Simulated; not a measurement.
# Se2CrK, PBE +U with spin-orbit coupling: a self-consistent calculation at fixed positions

Program: an electronic-structure code (development build), plane waves with its own PAW datasets. The cell is strained, with displaced atoms. It was generated, and needn't be a real material.

## Input

Lengths are in Å, energies in eV and positions fractional. Keys for the starting density, mixing and convergence are left out.

```yaml
crystal:
  lattice:
    - [0.007254, 3.815749, -0.105734]
    - [3.309143, -1.901591, 0.01837]
    - [-1.021587, 2.111404, -7.091185]
  atoms:
    - { symbol: Se, position: [0.770511, 0.736751, 0.17807] }
    - { symbol: Se, position: [0.193422, 0.262896, 0.820294] }
    - { symbol: Cr, position: [0.546811, 0.026207, 0.994311], spin: 3, spin_axis: [0.92873, 0.2198, -0.29857] }
    - { symbol: K, position: [0.983673, 0.488226, 0.50075] }
kpoints:
  mp_grid: { grid: [6, 6, 3], shift: [0.5, 0.0, 0.0] }
magnetization:
  noncollinear: true
  spin_orbit: true
scf:
  occupations: { method: fermi_dirac, width: 0.064 }
hamiltonian:
  pseudopotentials: { kind: paw_fr }
  xc: pbe
  hubbard:
    projectors: all-electron-ortho-atomic
    sites: [{ species: Cr, l: d, u_eff: 4.77 }]
basis:
  ecutwfc: 420
```

## Result

- Free energy: -15854.3493 eV per cell, -3963.5873 eV per atom (its zero depends on the PAW datasets)
- Energy extrapolated to zero smearing: -15854.3489 eV per cell
- Valence electrons: 55
- k-points at the start of the run: 108
- Spin: spinor wavefunctions
- Total spin moment of the cell: about (0.1, -0.3, -3.0) μB

Electrons near each atom are the smooth valence density's integral over a sphere (radii in Å: Se 1.40, Cr 1.40, K 1.40). The spheres may overlap, only waves up to 11 Å⁻¹ are summed, and the values aren't ionic charges. The spin moments are the program's own, under a smooth weight round each atom that overlaps its neighbours', so an atom can show some of a neighbour's spin and they needn't add up to the total.

| Atom | Electrons | Spin moment (x, y, z), μB |
|---|---|---|
| Se 1 | 15.16 | -0.01, 0.02, 0.17 |
| Se 2 | 15.25 | -0.01, 0.01, 0.13 |
| Cr 3 | 13.37 | 0.12, -0.31, -3.10 |
| K 4 | 7.91 | 0.00, 0.00, 0.02 |

Eigenvalues of the Hubbard occupation matrices (spin and orbital together):

- Cr 3 3d: 0.04 0.05 0.06 0.17 0.23 0.61 0.64 0.98 0.98 0.99

Long-wave Fourier components of the smooth valence density, as its integral over the cell times exp(-iG·r), in electrons:

| h k l | d, Å | Re | Im |
|---|---|---|---|
| 0 0 1 | 7.040 | 17.8 | 0.56 |
| 0 0 2 | 3.520 | 0.80 | 0.52 |
| 0 1 0 | 3.283 | 2.42 | -2.03 |
| 1 -1 1 | 3.279 | -1.57 | 1.39 |
| 1 0 0 | 3.238 | 1.44 | 4.00 |
| 1 0 1 | 3.212 | 7.46 | 4.64 |
| 0 1 -1 | 3.141 | -6.38 | -1.43 |
| 1 -1 0 | 3.115 | 6.40 | 3.48 |
| 1 -1 2 | 2.848 | -31.5 | -1.73 |
| 0 1 1 | 2.833 | 31.9 | -0.72 |
| 1 0 -1 | 2.730 | -28.6 | 0.65 |
| 1 0 2 | 2.683 | 8.17 | 3.89 |
| 0 1 -2 | 2.580 | -10.3 | -2.22 |
| 1 -1 -1 | 2.553 | 9.48 | 2.98 |

This state isn't known to be the ground state.
